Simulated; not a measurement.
# P8Ba5, r2SCAN: a self-consistent calculation at fixed positions

Program: an electronic-structure code (development build), plane waves with its own PAW datasets. The cell is a crystal's, with a point defect. It was generated, and needn't be a real material.

## Input

Lengths are in Å, energies in eV and positions fractional. Keys for the starting density, mixing and convergence are left out.

```yaml
crystal:
  lattice:
    - [-7.436837, -0.006904, 2.913075]
    - [0.09124, 0.018363, 6.046476]
    - [0.065371, 9.225103, 3.050463]
  atoms:
    - { symbol: P, position: [0.307582, 0.446414, 0.850349] }
    - { symbol: P, position: [0.693858, 0.596295, 0.147586] }
    - { symbol: P, position: [0.193978, 0.010654, 0.348795] }
    - { symbol: P, position: [0.810601, 0.557111, 0.640813] }
    - { symbol: P, position: [0.834661, 0.813011, 0.990007] }
    - { symbol: P, position: [0.173711, 0.641297, 0.996629] }
    - { symbol: P, position: [0.660615, 0.919402, 0.518939] }
    - { symbol: P, position: [0.343873, 0.075643, 0.501236] }
    - { symbol: Ba, position: [0.510537, 0.188434, 0.150655] }
    - { symbol: Ba, position: [0.479553, 0.852525, 0.836259] }
    - { symbol: Ba, position: [0.991656, 0.912671, 0.669096] }
    - { symbol: Ba, position: [0.01844, 0.53731, 0.344499] }
    - { symbol: Ba, position: [0.492589, 0.49419, 0.495815] }
kpoints:
  mp_grid: { grid: [3, 4, 2], shift: [0.5, 0.5, 0.0] }
magnetization:
  spin_polarized: false
scf:
  occupations: { method: gaussian, width: 0.0253 }
  lower_state_search: "off"
hamiltonian:
  pseudopotentials: { kind: paw }
  xc: r2scan
basis:
  ecutwfc: 500
```

## Result

- Free energy: -35906.9298 eV per cell, -2762.0715 eV per atom (its zero depends on the PAW datasets)
- Energy extrapolated to zero smearing: -35906.9284 eV per cell
- Valence electrons: 90
- k-points at the start of the run: 12
- Spin: not polarised

Electrons near each atom are the smooth valence density's integral over a sphere (radii in Å: P 1.39, Ba 1.40). The spheres may overlap, only waves up to 11 Å⁻¹ are summed, and the values aren't ionic charges.

| Atom | Electrons |
|---|---|
| P 1 | 4.62 |
| P 2 | 4.51 |
| P 3 | 4.55 |
| P 4 | 4.62 |
| P 5 | 4.48 |
| P 6 | 4.59 |
| P 7 | 4.72 |
| P 8 | 4.67 |
| Ba 9 | 7.37 |
| Ba 10 | 7.40 |
| Ba 11 | 7.40 |
| Ba 12 | 7.39 |
| Ba 13 | 7.39 |

Long-wave Fourier components of the smooth valence density, as its integral over the cell times exp(-iG·r), in electrons:

| h k l | d, Å | Re | Im |
|---|---|---|---|
| 0 0 1 | 9.216 | -8.24 | 1.37 |
| 1 0 0 | 7.480 | -8.43 | -1.47 |
| 1 0 -1 | 5.819 | -3.19 | 0.03 |
| 1 0 1 | 5.796 | -3.84 | 0.27 |
| 0 1 1 | 5.424 | -10.7 | 9.09 |
| 0 1 0 | 5.403 | -1.76 | 12.3 |
| 1 1 1 | 5.317 | -1.08 | 13.4 |
| 1 1 0 | 5.306 | -8.98 | 7.05 |
| 0 0 2 | 4.608 | 5.24 | -0.01 |
| 0 1 2 | 4.179 | -5.95 | -1.40 |
| 0 1 -1 | 4.149 | 8.29 | -2.72 |
| 1 1 2 | 4.125 | 6.02 | 0.22 |
| 1 1 -1 | 4.109 | -3.14 | 0.66 |
| 1 0 -2 | 3.930 | -18.0 | -0.65 |

This state isn't known to be the ground state.
